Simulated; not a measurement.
# RhSb, r2SCAN +U: a self-consistent calculation at fixed positions

Program: an electronic-structure code (development build), plane waves with its own PAW datasets. The cell is a known structure type with other elements put in, at an estimated volume. It was generated, and needn't be a real material.

## Input

Lengths are in Å, energies in eV and positions fractional. Keys for the starting density, mixing and convergence are left out.

```yaml
crystal:
  lattice:
    - [0.0, 2.79256657, 2.79256657]
    - [2.79256657, 0.0, 2.79256657]
    - [2.79256657, 2.79256657, 0.0]
  atoms:
    - { symbol: Rh, position: [0.0, 0.0, 0.0], spin: 4.0 }
    - { symbol: Sb, position: [0.5, 0.5, 0.5] }
kpoints:
  mp_grid: { grid: [6, 6, 6], shift: [0.0, 0.0, 0.0] }
magnetization:
  spin_polarized: true
scf:
  occupations: { method: fermi_dirac }
hamiltonian:
  pseudopotentials: { kind: paw }
  xc: r2scan
  hubbard:
    projectors: all-electron-ortho-atomic
    sites: [{ species: Rh, l: d, u_eff: 1.65 }]
basis:
  ecutwfc: 500
```

## Result

- Free energy: -12913.5573 eV per cell, -6456.7786 eV per atom (its zero depends on the PAW datasets)
- Energy extrapolated to zero smearing: -12913.5300 eV per cell
- Valence electrons: 32
- k-points at the start of the run: 16
- Spin: collinear
- Total spin moment of the cell: about 0.1 μB

Electrons near each atom are the smooth valence density's integral over a sphere (radii in Å: Rh 1.40, Sb 1.40). The spheres may overlap, only waves up to 11 Å⁻¹ are summed, and the values aren't ionic charges. The spin moments are the program's own, from other spheres that don't overlap.

| Atom | Electrons | Spin moment, μB |
|---|---|---|
| Rh 1 | 16.22 | 0.10 |
| Sb 2 | 13.04 | -0.01 |

Eigenvalues of the Hubbard occupation matrices (spin up; spin down):

- Rh 1 4d: 0.73 0.73 0.95 0.95 0.95; 0.69 0.69 0.95 0.95 0.95

Long-wave Fourier components of the smooth valence density, as its integral over the cell times exp(-iG·r), in electrons:

| h k l | d, Å | Re | Im |
|---|---|---|---|
| 0 0 1 | 3.225 | 2.06 | 0.00 |
| 0 1 0 | 3.225 | 2.06 | 0.00 |
| 1 0 0 | 3.225 | 2.06 | 0.00 |
| 1 1 1 | 3.225 | 2.06 | 0.00 |
| 0 1 1 | 2.793 | 18.3 | 0.00 |
| 1 0 1 | 2.793 | 18.3 | 0.00 |
| 1 1 0 | 2.793 | 18.3 | 0.00 |
| 0 1 -1 | 1.975 | 12.3 | 0.00 |
| 1 0 -1 | 1.975 | 12.3 | 0.00 |
| 1 1 2 | 1.975 | 12.3 | 0.00 |
| 1 2 1 | 1.975 | 12.3 | 0.00 |
| 1 -1 0 | 1.975 | 12.3 | 0.00 |
| 2 1 1 | 1.975 | 12.3 | 0.00 |
| 0 1 2 | 1.684 | 0.22 | 0.00 |

This state isn't known to be the ground state.
